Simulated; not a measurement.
# Ni, r2SCAN: a self-consistent calculation at fixed positions

Program: an electronic-structure code (development build), plane waves with its own PAW datasets. The system is an isolated atom, molecule or cluster in a periodic box.

## Input

Lengths are in Å, energies in eV and positions fractional. Keys for the starting density, mixing and convergence are left out.

```yaml
crystal:
  lattice:
    - [11.568064, 0.0, 0.0]
    - [0.0, 8.640831, 0.0]
    - [0.0, 0.0, 9.846545]
  atoms:
    - { symbol: Ni, position: [0.298118, 0.743421, 0.103827] }
kpoints:
  mp_grid: { grid: [1, 1, 1], shift: [0.0, 0.0, 0.0] }
magnetization:
  spin_polarized: false
scf:
  occupations: { method: fermi_dirac }
  lower_state_search: "off"
hamiltonian:
  pseudopotentials: { kind: paw }
  xc: r2scan
basis:
  ecutwfc: 500
```

## Result

- Free energy: -5839.4626 eV per cell, -5839.4626 eV per atom (its zero depends on the PAW datasets)
- Energy extrapolated to zero smearing: -5839.2335 eV per cell
- Valence electrons: 18
- k-points at the start of the run: 1
- Spin: not polarised

Electrons near each atom are the smooth valence density's integral over a sphere (radii in Å: Ni 1.38). The spheres may overlap, only waves up to 11 Å⁻¹ are summed, and the values aren't ionic charges.

| Atom | Electrons |
|---|---|
| Ni 1 | 16.84 |

Long-wave Fourier components of the smooth valence density, as its integral over the cell times exp(-iG·r), in electrons:

| h k l | d, Å | Re | Im |
|---|---|---|---|
| 1 0 0 | 11.568 | -5.23 | -16.8 |
| 0 0 1 | 9.847 | 13.8 | -10.6 |
| 0 1 0 | 8.641 | -0.71 | 17.2 |
| 1 0 1 | 7.498 | -13.9 | -9.84 |
| 1 0 -1 | 7.498 | 5.84 | -16.0 |
| 1 1 0 | 6.923 | 16.3 | -4.35 |
| 1 -1 0 | 6.923 | -15.9 | 5.69 |
| 0 1 1 | 6.495 | 9.61 | 13.7 |
| 0 1 -1 | 6.495 | -10.7 | 12.9 |
| 2 0 0 | 5.784 | -13.5 | 9.36 |
| 1 1 1 | 5.663 | 10.0 | -13.0 |
| 1 1 -1 | 5.663 | 15.2 | 6.26 |
| 1 -1 1 | 5.663 | -8.91 | 13.8 |
| 1 -1 -1 | 5.663 | -15.6 | -4.98 |

This state isn't known to be the ground state.
